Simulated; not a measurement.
# Ni2N2, a composed functional: a self-consistent calculation at fixed positions

Program: an electronic-structure code (development build), plane waves with its own PAW datasets. The cell is a known structure type with other elements put in, at an estimated volume. It was generated, and needn't be a real material.

## Input

Lengths are in Å, energies in eV and positions fractional. Keys for the starting density, mixing and convergence are left out.

```yaml
crystal:
  lattice:
    - [2.980745, 0.0, 0.0]
    - [-1.490373, 2.581404, 0.0]
    - [0.0, 0.0, 4.769384]
  atoms:
    - { symbol: Ni, position: [0.3333, 0.6667, 0.0], spin: 2.0 }
    - { symbol: Ni, position: [0.6666, 0.3333, 0.5], spin: 2.0 }
    - { symbol: "N", position: [0.3333, 0.6667, 0.38] }
    - { symbol: "N", position: [0.6666, 0.3333, 0.88] }
kpoints:
  mp_grid: { grid: [7, 7, 4], shift: [0, 0, 0] }
magnetization:
  spin_polarized: true
scf:
  occupations: { method: cold, width: 0.1451 }
hamiltonian:
  pseudopotentials: { kind: paw }
  xc:
    exchange: hjs_pbesol
    correlation: pbesol
    exx: { coeff: 0.33, omega: 0.254 }
basis:
  ecutwfc: 420
```

## Result

- Free energy: -12389.4721 eV per cell, -3097.3680 eV per atom (its zero depends on the PAW datasets)
- Energy extrapolated to zero smearing: -12389.4725 eV per cell
- Valence electrons: 46
- k-points at the start of the run: 48
- Spin: collinear
- Total spin moment of the cell: about 0.1 μB

Electrons near each atom are the smooth valence density's integral over a sphere (radii in Å: Ni 1.38, N 1.02). The spheres may overlap, only waves up to 11 Å⁻¹ are summed, and the values aren't ionic charges. The spin moments are the program's own, from other spheres that don't overlap.

| Atom | Electrons | Spin moment, μB |
|---|---|---|
| Ni 1 | 19.01 | 1.62 |
| Ni 2 | 19.02 | -1.57 |
| N 3 | 5.22 | -0.19 |
| N 4 | 5.22 | 0.23 |

Long-wave Fourier components of the smooth valence density, as its integral over the cell times exp(-iG·r), in electrons:

| h k l | d, Å | Re | Im |
|---|---|---|---|
| 0 1 0 | 2.581 | -15.4 | 0.00 |
| 1 0 0 | 2.581 | -15.4 | 0.00 |
| 1 -1 0 | 2.581 | -15.4 | -0.02 |
| 0 0 2 | 2.385 | 24.0 | 5.47 |
| 0 1 1 | 2.270 | 3.05 | 16.6 |
| 0 1 -1 | 2.270 | -3.05 | 16.6 |
| 1 0 1 | 2.270 | -3.04 | -16.6 |
| 1 0 -1 | 2.270 | 3.05 | -16.6 |
| 1 -1 1 | 2.270 | 3.04 | 16.6 |
| 1 -1 -1 | 2.270 | -3.06 | 16.6 |
| 0 1 2 | 1.752 | -9.37 | -1.53 |
| 0 1 -2 | 1.752 | -9.38 | 1.52 |
| 1 0 2 | 1.752 | -9.39 | -1.52 |
| 1 0 -2 | 1.752 | -9.38 | 1.53 |

This state isn't known to be the ground state.
